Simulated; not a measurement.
# Ta2S4Sn2, a composed functional: a self-consistent calculation at fixed positions

Program: an electronic-structure code (development build), plane waves with its own PAW datasets. The cell matches entry 1537225 of the Crystallography Open Database, at 0.994 times its volume per atom.

## Input

Lengths are in Å, energies in eV and positions fractional. Keys for the starting density, mixing and convergence are left out.

```yaml
crystal:
  lattice:
    - [1.649166, 2.856436, 0.0]
    - [-1.649166, 2.856436, 0.0]
    - [0.0, 0.0, 17.395646]
  atoms:
    - { symbol: Ta, position: [0.3333, 0.3334, 0.25] }
    - { symbol: Ta, position: [0.6666, 0.6667, 0.75] }
    - { symbol: S, position: [0.0, 0.0, 0.1606] }
    - { symbol: S, position: [0.0, 0.0, 0.6606] }
    - { symbol: S, position: [0.0, 0.0, 0.3394] }
    - { symbol: S, position: [0.0, 0.0, 0.8394] }
    - { symbol: Sn, position: [0.0, 0.0, 0.0] }
    - { symbol: Sn, position: [0.0, 0.0, 0.5] }
kpoints:
  mp_grid: { grid: [4, 4, 1], shift: [0, 0, 0] }
magnetization:
  spin_polarized: false
scf:
  occupations: { method: methfessel_paxton, width: 0.0741 }
hamiltonian:
  pseudopotentials: { kind: paw }
  xc:
    exchange: hjs_pbesol
    correlation: pbesol
    exx: { coeff: 0.301, omega: 0.234 }
basis:
  ecutwfc: 420
```

## Result

The hybrid ran on the mesh above. Its free energy and density were then corrected to a 6×6×1 mesh, by adding the change that a PBEsol run showed between the two meshes.

- Free energy: -35224.8064 eV per cell, -4403.1008 eV per atom (its zero depends on the PAW datasets)
- Valence electrons: 78
- k-points at the start of the run: 7
- Spin: not polarised

Electrons near each atom are the smooth valence density's integral over a sphere (radii in Å: Ta 1.40, S 1.32, Sn 1.40). The spheres may overlap, only waves up to 11 Å⁻¹ are summed, and the values aren't ionic charges.

| Atom | Electrons |
|---|---|
| Ta 1 | 11.39 |
| Ta 2 | 11.39 |
| S 3 | 5.57 |
| S 4 | 5.57 |
| S 5 | 5.57 |
| S 6 | 5.57 |
| Sn 7 | 12.07 |
| Sn 8 | 12.07 |

Long-wave Fourier components of the smooth valence density, as its integral over the cell times exp(-iG·r), in electrons:

| h k l | d, Å | Re | Im |
|---|---|---|---|
| 0 0 2 | 8.698 | -7.34 | 0.00 |
| 0 0 4 | 4.349 | 28.8 | 0.00 |
| 0 0 6 | 2.899 | 13.1 | 0.00 |
| 0 1 0 | 2.856 | 18.9 | 0.00 |
| 1 0 0 | 2.856 | 18.9 | 0.00 |
| 1 1 0 | 2.856 | 18.9 | 0.00 |
| 0 1 1 | 2.819 | -10.4 | 0.00 |
| 0 1 -1 | 2.819 | 10.4 | 0.00 |
| 1 0 1 | 2.819 | -10.4 | 0.00 |
| 1 0 -1 | 2.819 | 10.4 | 0.00 |
| 1 1 1 | 2.819 | 10.4 | 0.00 |
| 1 1 -1 | 2.819 | -10.4 | 0.00 |
| 0 1 2 | 2.714 | 16.8 | 0.00 |
| 0 1 -2 | 2.714 | 16.8 | 0.00 |

This state isn't known to be the ground state.
